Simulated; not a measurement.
# SeGd2C2, a composed functional: a self-consistent calculation at fixed positions

Program: an electronic-structure code (development build), plane waves with its own PAW datasets. The cell is a known structure type with other elements put in, at an estimated volume. It was generated, and needn't be a real material.

## Input

Lengths are in Å, energies in eV and positions fractional. Keys for the starting density, mixing and convergence are left out.

```yaml
crystal:
  lattice:
    - [0.0, 3.94343881, 0.0]
    - [3.94343881, 0.0, 0.0]
    - [1.9717194, 1.9717194, -6.32801019]
  atoms:
    - { symbol: Se, position: [0.0, 0.0, 0.0] }
    - { symbol: Gd, position: [0.34759, 0.34759, 0.30482] }
    - { symbol: Gd, position: [0.65241, 0.65241, 0.69518] }
    - { symbol: C, position: [0.13816, 0.13816, 0.72368] }
    - { symbol: C, position: [0.86184, 0.86184, 0.27632] }
kpoints:
  mp_grid: { grid: [5, 5, 3], shift: [0.5, 0.5, 0.0] }
magnetization:
  spin_polarized: false
scf:
  occupations: { method: fermi_dirac, width: 0.0613 }
hamiltonian:
  pseudopotentials: { kind: paw }
  xc: { exchange: r2scan, correlation: pbesol }
basis:
  ecutwfc: 500
```

## Result

- Free energy: -24687.1455 eV per cell, -4937.4291 eV per atom (its zero depends on the PAW datasets)
- Energy extrapolated to zero smearing: -24687.1222 eV per cell
- Valence electrons: 60
- k-points at the start of the run: 38 (the crystal's symmetry wasn't imposed)
- Spin: not polarised

Electrons near each atom are the smooth valence density's integral over a sphere (radii in Å: Se 1.40, Gd 1.40, C 1.06). The spheres may overlap, only waves up to 11 Å⁻¹ are summed, and the values aren't ionic charges.

| Atom | Electrons |
|---|---|
| Se 1 | 15.91 |
| Gd 2 | 15.80 |
| Gd 3 | 15.80 |
| C 4 | 3.84 |
| C 5 | 3.84 |

Long-wave Fourier components of the smooth valence density, as its integral over the cell times exp(-iG·r), in electrons:

| h k l | d, Å | Re | Im |
|---|---|---|---|
| 0 0 1 | 6.328 | 2.62 | 0.00 |
| 0 1 0 | 3.765 | 1.74 | 0.01 |
| 1 0 0 | 3.765 | 1.76 | -0.01 |
| 0 1 1 | 3.765 | 1.76 | -0.01 |
| 1 0 1 | 3.765 | 1.73 | 0.01 |
| 0 0 2 | 3.164 | -10.8 | 0.00 |
| 0 1 -1 | 2.881 | 26.2 | 0.00 |
| 1 0 -1 | 2.881 | 26.2 | 0.00 |
| 0 1 2 | 2.881 | 26.2 | 0.00 |
| 1 0 2 | 2.881 | 26.2 | 0.00 |
| 1 1 1 | 2.788 | 34.4 | 0.01 |
| 1 -1 0 | 2.788 | 34.4 | 0.00 |
| 1 1 0 | 2.552 | 2.79 | 0.01 |
| 1 -1 1 | 2.552 | 2.81 | 0.00 |

This state isn't known to be the ground state.
